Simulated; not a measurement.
# Se4Cm2, PBE: a self-consistent calculation at fixed positions

Program: an electronic-structure code (development build), plane waves with its own PAW datasets. The cell matches entry 9008340 of the Crystallography Open Database, at 1.011 times its volume per atom.

## Input

Lengths are in Å, energies in eV and positions fractional. Keys for the starting density, mixing and convergence are left out.

```yaml
crystal:
  lattice:
    - [4.110708, 0.0, 0.0]
    - [0.0, 4.110708, 0.0]
    - [0.0, 0.0, 8.399052]
  atoms:
    - { symbol: Se, position: [0.0, 0.0, 0.0] }
    - { symbol: Se, position: [0.5, 0.5, 0.0] }
    - { symbol: Se, position: [0.5, 0.0, 0.63] }
    - { symbol: Se, position: [0.0, 0.5, 0.37] }
    - { symbol: Cm, position: [0.5, 0.0, 0.27] }
    - { symbol: Cm, position: [0.0, 0.5, 0.73] }
kpoints:
  mp_grid: { grid: [5, 5, 2], shift: [0.0, 0.0, 0.5] }
magnetization:
  spin_polarized: false
scf:
  occupations: { method: fermi_dirac }
  lower_state_search: "off"
hamiltonian:
  pseudopotentials: { kind: paw }
  xc: pbe
basis:
  ecutwfc: 420
```

## Result

- Free energy: -54264.3947 eV per cell, -9044.0658 eV per atom (its zero depends on the PAW datasets)
- Energy extrapolated to zero smearing: -54263.7426 eV per cell
- Valence electrons: 100
- k-points at the start of the run: 6
- Spin: not polarised

Electrons near each atom are the smooth valence density's integral over a sphere (radii in Å: Se 1.40, Cm 1.40). The spheres may overlap, only waves up to 11 Å⁻¹ are summed, and the values aren't ionic charges.

| Atom | Electrons |
|---|---|
| Se 1 | 14.93 |
| Se 2 | 14.93 |
| Se 3 | 15.02 |
| Se 4 | 15.02 |
| Cm 5 | 15.44 |
| Cm 6 | 15.44 |

Long-wave Fourier components of the smooth valence density, as its integral over the cell times exp(-iG·r), in electrons:

| h k l | d, Å | Re | Im |
|---|---|---|---|
| 0 0 1 | 8.399 | 5.37 | 0.00 |
| 0 0 2 | 4.199 | -0.32 | 0.00 |
| 0 1 1 | 3.692 | 0.00 | -4.99 |
| 0 1 -1 | 3.692 | 0.00 | 4.99 |
| 1 0 1 | 3.692 | 0.00 | 4.99 |
| 1 0 -1 | 3.692 | 0.00 | -4.99 |
| 0 1 2 | 2.938 | 0.00 | -16.8 |
| 0 1 -2 | 2.938 | 0.00 | 16.8 |
| 1 0 2 | 2.938 | 0.00 | 16.8 |
| 1 0 -2 | 2.938 | 0.00 | -16.8 |
| 1 1 0 | 2.907 | -18.7 | 0.00 |
| 1 -1 0 | 2.907 | -18.7 | 0.00 |
| 0 0 3 | 2.800 | 43.1 | 0.00 |
| 1 1 1 | 2.747 | 36.7 | 0.00 |

This state isn't known to be the ground state.
